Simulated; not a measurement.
# FeRbTi3, r2SCAN +U: a self-consistent calculation at fixed positions

Program: an electronic-structure code (development build), plane waves with its own PAW datasets. The cell is a known structure type with other elements put in, at an estimated volume. It was generated, and needn't be a real material.

## Input

Lengths are in Å, energies in eV and positions fractional. Keys for the starting density, mixing and convergence are left out.

```yaml
crystal:
  lattice:
    - [4.450447, 0.0, 0.0]
    - [0.0, 4.450447, 0.0]
    - [0.0, 0.0, 4.450447]
  atoms:
    - { symbol: Fe, position: [0.0, 0.0, 0.0] }
    - { symbol: Rb, position: [0.5, 0.5, 0.5] }
    - { symbol: Ti, position: [0.5, 0.0, 0.0] }
    - { symbol: Ti, position: [0.0, 0.5, 0.0] }
    - { symbol: Ti, position: [0.0, 0.0, 0.5] }
kpoints:
  mp_grid: { grid: [4, 4, 4], shift: [0.5, 0.5, 0.5] }
magnetization:
  spin_polarized: false
scf:
  occupations: { method: fermi_dirac }
  lower_state_search: "off"
hamiltonian:
  pseudopotentials: { kind: paw }
  xc: r2scan
  hubbard:
    projectors: all-electron-ortho-atomic
    sites: [{ species: Ti, l: d, u_eff: 4.92 }]
basis:
  ecutwfc: 500
```

## Result

- Free energy: -15258.2087 eV per cell, -3051.6417 eV per atom (its zero depends on the PAW datasets)
- Energy extrapolated to zero smearing: -15258.1525 eV per cell
- Valence electrons: 61
- k-points at the start of the run: 4
- Spin: not polarised

Electrons near each atom are the smooth valence density's integral over a sphere (radii in Å: Fe 1.40, Rb 1.40, Ti 1.40). The spheres may overlap, only waves up to 11 Å⁻¹ are summed, and the values aren't ionic charges.

| Atom | Electrons |
|---|---|
| Fe 1 | 16.97 |
| Rb 2 | 7.67 |
| Ti 3 | 11.09 |
| Ti 4 | 11.09 |
| Ti 5 | 11.09 |

Eigenvalues of the Hubbard occupation matrices (for one spin):

- Ti 3 3d: 0.02 0.19 0.36 0.36 0.53
- Ti 4 3d: 0.02 0.19 0.36 0.36 0.53
- Ti 5 3d: 0.02 0.19 0.36 0.36 0.53

Long-wave Fourier components of the smooth valence density, as its integral over the cell times exp(-iG·r), in electrons:

| h k l | d, Å | Re | Im |
|---|---|---|---|
| 0 0 1 | 4.450 | 17.0 | 0.00 |
| 0 1 0 | 4.450 | 17.0 | 0.00 |
| 1 0 0 | 4.450 | 17.0 | 0.00 |
| 0 1 1 | 3.147 | 8.75 | 0.00 |
| 0 1 -1 | 3.147 | 8.75 | 0.00 |
| 1 0 1 | 3.147 | 8.75 | 0.00 |
| 1 0 -1 | 3.147 | 8.75 | 0.00 |
| 1 1 0 | 3.147 | 8.75 | 0.00 |
| 1 -1 0 | 3.147 | 8.75 | 0.00 |
| 1 1 1 | 2.570 | -11.7 | 0.00 |
| 1 1 -1 | 2.570 | -11.7 | 0.00 |
| 1 -1 1 | 2.570 | -11.7 | 0.00 |
| 1 -1 -1 | 2.570 | -11.7 | 0.00 |
| 0 0 2 | 2.225 | 28.1 | 0.00 |

A later search on this cell and these settings reached a lower state, so the state above isn't the ground state.
